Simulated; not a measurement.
# BaF2, r2SCAN: a self-consistent calculation at fixed positions

Program: an electronic-structure code (development build), plane waves with its own PAW datasets. The cell matches entry 9009004 of the Crystallography Open Database, at 1.014 times its volume per atom.

## Input

Lengths are in Å, energies in eV and positions fractional. Keys for the starting density, mixing and convergence are left out.

```yaml
crystal:
  lattice:
    - [0.0, 3.114759, 3.114759]
    - [3.114759, 0.0, 3.114759]
    - [3.114759, 3.114759, 0.0]
  atoms:
    - { symbol: Ba, position: [0.0, 0.0, 0.0] }
    - { symbol: F, position: [0.25, 0.25, 0.25] }
    - { symbol: F, position: [0.75, 0.75, 0.75] }
kpoints:
  mp_grid: { grid: [5, 5, 5], shift: [0.0, 0.0, 0.0] }
magnetization:
  spin_polarized: false
scf:
  occupations: { method: fermi_dirac, width: 0.0184 }
  lower_state_search: "off"
hamiltonian:
  pseudopotentials: { kind: paw }
  xc: r2scan
basis:
  ecutwfc: 500
```

## Result

- Free energy: -7590.7186 eV per cell, -2530.2395 eV per atom (its zero depends on the PAW datasets)
- Energy extrapolated to zero smearing: -7590.7186 eV per cell
- Valence electrons: 24
- k-points at the start of the run: 10
- Spin: not polarised

Electrons near each atom are the smooth valence density's integral over a sphere (radii in Å: Ba 1.40, F 0.96). The spheres may overlap, only waves up to 11 Å⁻¹ are summed, and the values aren't ionic charges.

| Atom | Electrons |
|---|---|
| Ba 1 | 7.34 |
| F 2 | 6.73 |
| F 3 | 6.73 |

Long-wave Fourier components of the smooth valence density, as its integral over the cell times exp(-iG·r), in electrons:

| h k l | d, Å | Re | Im |
|---|---|---|---|
| 0 1 0 | 3.597 | 4.63 | 0.00 |
| 1 0 0 | 3.597 | 4.63 | 0.00 |
| 1 1 1 | 3.597 | 4.63 | 0.00 |
| 0 0 1 | 3.597 | 4.63 | 0.00 |
| 0 1 1 | 3.115 | -7.72 | 0.00 |
| 1 0 1 | 3.115 | -7.72 | 0.00 |
| 1 1 0 | 3.115 | -7.72 | 0.00 |
| 1 1 2 | 2.203 | 10.4 | 0.00 |
| 1 -1 0 | 2.203 | 10.4 | 0.00 |
| 0 1 -1 | 2.203 | 10.4 | 0.00 |
| 1 0 -1 | 2.203 | 10.4 | 0.00 |
| 1 2 1 | 2.203 | 10.4 | 0.00 |
| 2 1 1 | 2.203 | 10.4 | 0.00 |
| 1 2 2 | 1.878 | 0.65 | 0.00 |

This state isn't known to be the ground state.
